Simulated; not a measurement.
# GaNi2Hf, PBEsol: a self-consistent calculation at fixed positions

Program: an electronic-structure code (development build), plane waves with its own PAW datasets. The cell is strained, with displaced atoms. It was generated, and needn't be a real material.

## Input

Lengths are in Å, energies in eV and positions fractional. Keys for the starting density, mixing and convergence are left out.

```yaml
crystal:
  lattice:
    - [0.003006, 2.979161, 2.984197]
    - [2.982151, 0.002083, 2.98512]
    - [2.982698, 2.980631, 0.001536]
  atoms:
    - { symbol: Ga, position: [0.965292, 0.006013, 0.97143] }
    - { symbol: Ni, position: [0.223793, 0.2618, 0.279385] }
    - { symbol: Ni, position: [0.735812, 0.727304, 0.781658] }
    - { symbol: Hf, position: [0.519301, 0.454969, 0.522969] }
kpoints:
  mp_grid: { grid: [5, 5, 5], shift: [0.0, 0.0, 0.0] }
magnetization:
  spin_polarized: false
scf:
  occupations: { method: fermi_dirac }
  lower_state_search: "off"
hamiltonian:
  pseudopotentials: { kind: paw }
  xc: pbesol
basis:
  ecutwfc: 420
```

## Result

- Free energy: -30953.0600 eV per cell, -7738.2650 eV per atom (its zero depends on the PAW datasets)
- Energy extrapolated to zero smearing: -30953.0122 eV per cell
- Valence electrons: 75
- k-points at the start of the run: 63
- Spin: not polarised

Electrons near each atom are the smooth valence density's integral over a sphere (radii in Å: Ga 1.40, Ni 1.38, Hf 1.40). The spheres may overlap, only waves up to 11 Å⁻¹ are summed, and the values aren't ionic charges.

| Atom | Electrons |
|---|---|
| Ga 1 | 12.57 |
| Ni 2 | 18.10 |
| Ni 3 | 18.08 |
| Hf 4 | 24.40 |

Long-wave Fourier components of the smooth valence density, as the integral over the cell of the density times exp(-iG·r), in electrons:

| h k l | d, Å | Re | Im |
|---|---|---|---|
| 1 1 1 | 3.445 | -7.94 | 3.07 |
| 0 0 1 | 3.443 | -8.91 | 4.44 |
| 0 1 0 | 3.442 | -11.6 | -5.78 |
| 1 0 0 | 3.440 | -8.15 | 4.56 |
| 1 1 0 | 2.984 | -0.75 | 0.06 |
| 0 1 1 | 2.981 | -0.57 | 7.97 |
| 1 0 1 | 2.979 | -2.06 | 0.73 |
| 1 2 1 | 2.110 | 40.6 | 6.15 |
| 2 1 1 | 2.108 | 40.5 | 4.69 |
| 1 1 2 | 2.108 | 40.1 | -2.74 |
| 1 0 -1 | 2.108 | 40.7 | 7.41 |
| 0 1 -1 | 2.108 | 39.8 | 8.63 |
| 1 -1 0 | 2.106 | 40.2 | -1.22 |
| 2 2 1 | 1.800 | -7.49 | 1.05 |

This state isn't known to be the ground state. Spin polarisation was switched off, and a magnetic state may lie much lower.
